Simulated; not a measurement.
# Ce2Ge6Cr2, PBE: a self-consistent calculation at fixed positions

Program: an electronic-structure code (development build), plane waves with its own PAW datasets. The cell is a known structure type with other elements put in, then strained and with its atoms displaced. It was generated, and needn't be a real material.

## Input

Lengths are in Å, energies in eV and positions fractional. Keys for the starting density, mixing and convergence are left out.

```yaml
crystal:
  lattice:
    - [6.45779, 0.084338, 0.036919]
    - [-3.155856, 5.521121, -0.2108]
    - [0.034298, -0.206326, 5.615767]
  atoms:
    - { symbol: Ce, position: [0.314218, 0.646423, 0.729915] }
    - { symbol: Ce, position: [0.638712, 0.299299, 0.249513] }
    - { symbol: Ge, position: [0.181026, 0.334485, 0.260684] }
    - { symbol: Ge, position: [0.780006, 0.192606, 0.748154] }
    - { symbol: Ge, position: [0.585427, 0.770233, 0.254864] }
    - { symbol: Ge, position: [0.806559, 0.618745, 0.769001] }
    - { symbol: Ge, position: [0.167449, 0.796574, 0.240326] }
    - { symbol: Ge, position: [0.396209, 0.193476, 0.731956] }
    - { symbol: Cr, position: [0.011925, 0.965088, 0.016213] }
    - { symbol: Cr, position: [0.006895, 0.006016, 0.487284] }
kpoints:
  mp_grid: { grid: [3, 3, 3], shift: [0.5, 0.0, 0.0] }
magnetization:
  spin_polarized: false
scf:
  occupations: { method: fermi_dirac }
  lower_state_search: "off"
hamiltonian:
  pseudopotentials: { kind: paw }
  xc: pbe
basis:
  ecutwfc: 420
```

## Result

- Free energy: -45678.8823 eV per cell, -4567.8882 eV per atom (its zero depends on the PAW datasets)
- Energy extrapolated to zero smearing: -45678.5990 eV per cell
- Valence electrons: 136
- k-points at the start of the run: 14
- Spin: not polarised

Electrons near each atom are the smooth valence density's integral over a sphere (radii in Å: Ce 1.40, Ge 1.40, Cr 1.40). The spheres may overlap, only waves up to 11 Å⁻¹ are summed, and the values aren't ionic charges.

| Atom | Electrons |
|---|---|
| Ce 1 | 9.33 |
| Ce 2 | 9.36 |
| Ge 3 | 13.10 |
| Ge 4 | 12.99 |
| Ge 5 | 12.89 |
| Ge 6 | 13.03 |
| Ge 7 | 13.14 |
| Ge 8 | 13.04 |
| Cr 9 | 13.61 |
| Cr 10 | 13.52 |

Long-wave Fourier components of the smooth valence density, as its integral over the cell times exp(-iG·r), in electrons:

| h k l | d, Å | Re | Im |
|---|---|---|---|
| 1 0 0 | 5.647 | 13.0 | -2.26 |
| 0 0 1 | 5.605 | -1.64 | -2.47 |
| 0 1 0 | 5.551 | 14.8 | -0.51 |
| 1 -1 0 | 5.517 | 16.3 | -7.70 |
| 0 1 -1 | 4.093 | -14.5 | 8.73 |
| 1 0 -1 | 4.028 | 19.5 | 6.03 |
| 1 -1 1 | 4.027 | 13.5 | -12.3 |
| 1 0 1 | 3.930 | -15.4 | -1.52 |
| 1 -1 -1 | 3.843 | -15.4 | 1.44 |
| 0 1 1 | 3.810 | 13.3 | 1.98 |
| 1 1 0 | 3.248 | 15.4 | 1.70 |
| 2 -1 0 | 3.228 | 16.2 | -9.29 |
| 1 -2 0 | 3.174 | 11.6 | -6.48 |
| 1 1 -1 | 2.881 | 6.74 | 3.67 |

This state isn't known to be the ground state.
